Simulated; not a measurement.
# Sm3Pd3Hg3, a composed functional: a self-consistent calculation at fixed positions

Program: an electronic-structure code (development build), plane waves with its own PAW datasets. The cell is strained, with displaced atoms. It was generated, and needn't be a real material.

## Input

Lengths are in Å, energies in eV and positions fractional. Keys for the starting density, mixing and convergence are left out.

```yaml
crystal:
  lattice:
    - [3.836977, 6.681206, 0.01246]
    - [-3.882512, 6.707495, -0.006686]
    - [0.009572, 0.001667, 3.874455]
  atoms:
    - { symbol: Sm, position: [0.58982, 0.403426, 0.490713] }
    - { symbol: Sm, position: [0.405609, 0.992228, 0.48377] }
    - { symbol: Sm, position: [0.00404, 0.592905, 0.519671] }
    - { symbol: Pd, position: [0.01604, 0.977291, 0.497729] }
    - { symbol: Pd, position: [0.335934, 0.32918, 0.003066] }
    - { symbol: Pd, position: [0.662676, 0.672572, 0.009744] }
    - { symbol: Hg, position: [0.280914, 0.75011, 0.992404] }
    - { symbol: Hg, position: [0.744409, 0.007514, 0.021017] }
    - { symbol: Hg, position: [0.989107, 0.279674, 0.008065] }
kpoints:
  mp_grid: { grid: [3, 3, 5], shift: [0.0, 0.5, 0.0] }
magnetization:
  spin_polarized: false
scf:
  occupations: { method: fermi_dirac }
  lower_state_search: "off"
hamiltonian:
  pseudopotentials: { kind: paw }
  xc: { exchange: { pbe: 0.3, b88: 0.7 }, correlation: vwn5 }
basis:
  ecutwfc: 420
```

## Result

- Free energy: -87928.3025 eV per cell, -9769.8114 eV per atom (its zero depends on the PAW datasets)
- Energy extrapolated to zero smearing: -87927.7380 eV per cell
- Valence electrons: 162
- k-points at the start of the run: 23
- Spin: not polarised

Electrons near each atom are the smooth valence density's integral over a sphere (radii in Å: Sm 1.40, Pd 1.40, Hg 1.40). The spheres may overlap, only waves up to 11 Å⁻¹ are summed, and the values aren't ionic charges.

| Atom | Electrons |
|---|---|
| Sm 1 | 13.75 |
| Sm 2 | 13.77 |
| Sm 3 | 13.76 |
| Pd 4 | 17.39 |
| Pd 5 | 17.40 |
| Pd 6 | 17.44 |
| Hg 7 | 18.80 |
| Hg 8 | 18.74 |
| Hg 9 | 18.73 |

Long-wave Fourier components of the smooth valence density, as its integral over the cell times exp(-iG·r), in electrons:

| h k l | d, Å | Re | Im |
|---|---|---|---|
| 0 1 0 | 6.707 | 6.38 | 2.30 |
| 1 1 0 | 6.694 | 6.90 | -2.45 |
| 1 0 0 | 6.668 | 3.91 | -0.85 |
| 1 2 0 | 3.875 | 17.9 | 13.1 |
| 0 0 1 | 3.874 | 26.5 | -3.73 |
| 1 -1 0 | 3.860 | 7.28 | 8.07 |
| 2 1 0 | 3.852 | 5.72 | -8.01 |
| 0 1 -1 | 3.361 | -5.50 | 0.44 |
| 1 0 1 | 3.357 | -6.15 | 4.83 |
| 1 1 1 | 3.355 | -8.31 | -2.99 |
| 0 2 0 | 3.354 | 2.09 | 8.57 |
| 1 1 -1 | 3.352 | -7.41 | -3.58 |
| 0 1 1 | 3.349 | -9.17 | -5.31 |
| 2 2 0 | 3.347 | 1.78 | 0.44 |

This state isn't known to be the ground state.
